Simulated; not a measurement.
# Si2Ir2Nd, PBEsol: a self-consistent calculation at fixed positions

Program: an electronic-structure code (development build), plane waves with its own PAW datasets. The cell is strained, with displaced atoms. It was generated, and needn't be a real material.

## Input

Lengths are in Å, energies in eV and positions fractional. Keys for the starting density, mixing and convergence are left out.

```yaml
crystal:
  lattice:
    - [0.050668, 4.141368, -0.007353]
    - [4.038433, 0.050668, 0.007513]
    - [2.03525, 2.105122, -5.037025]
  symmetry: { detect: false, time_reversal: true }
  atoms:
    - { symbol: Si, position: [0.412887, 0.449826, 0.242202] }
    - { symbol: Si, position: [0.613322, 0.621169, 0.702595] }
    - { symbol: Ir, position: [0.704581, 0.269211, 0.473981], spin: 1.0 }
    - { symbol: Ir, position: [0.253249, 0.778429, 0.448555], spin: 1.0 }
    - { symbol: Nd, position: [0.034772, 0.050563, 0.957999], spin: -3.0 }
kpoints:
  mp_grid: { grid: [5, 5, 4], shift: [0.0, 0.0, 0.5] }
magnetization:
  spin_polarized: true
scf:
  occupations: { method: fermi_dirac }
  lower_state_search: "off"
hamiltonian:
  pseudopotentials: { kind: paw }
  xc: pbesol
basis:
  ecutwfc: 420
```

## Result

- Free energy: -32079.6331 eV per cell, -6415.9266 eV per atom (its zero depends on the PAW datasets)
- Energy extrapolated to zero smearing: -32079.5181 eV per cell
- Valence electrons: 56
- k-points at the start of the run: 50
- Spin: collinear
- Total spin moment of the cell: about -3.4 μB

Electrons near each atom are the smooth valence density's integral over a sphere (radii in Å: Si 1.40, Ir 1.40, Nd 1.40). The spheres may overlap, only waves up to 11 Å⁻¹ are summed, and the values aren't ionic charges. The spin moments are the program's own, from other spheres that don't overlap.

| Atom | Electrons | Spin moment, μB |
|---|---|---|
| Si 1 | 4.90 | 0.00 |
| Si 2 | 4.12 | 0.00 |
| Ir 3 | 16.53 | 0.01 |
| Ir 4 | 16.48 | 0.01 |
| Nd 5 | 11.62 | -3.17 |

Long-wave Fourier components of the smooth valence density, as the integral over the cell of the density times exp(-iG·r), in electrons:

| h k l | d, Å | Re | Im |
|---|---|---|---|
| 0 0 1 | 5.037 | -17.5 | -4.10 |
| 1 0 1 | 3.834 | 8.44 | 0.87 |
| 1 0 0 | 3.825 | 1.62 | -2.13 |
| 0 1 0 | 3.753 | 5.62 | -2.06 |
| 0 1 1 | 3.743 | 8.23 | -0.27 |
| 1 1 1 | 2.927 | -11.1 | -6.40 |
| 1 -1 0 | 2.856 | -10.2 | -4.41 |
| 1 0 2 | 2.613 | 6.47 | 2.00 |
| 1 0 -1 | 2.603 | 9.58 | -3.18 |
| 0 1 -1 | 2.587 | 3.51 | -2.54 |
| 0 1 2 | 2.577 | 4.26 | 0.46 |
| 1 1 0 | 2.531 | 21.0 | -2.95 |
| 1 1 2 | 2.531 | 18.9 | 7.44 |
| 0 0 2 | 2.518 | 17.4 | 9.67 |

This state isn't known to be the ground state. An open f shell has many self-consistent states, and a run often ends in a higher one.
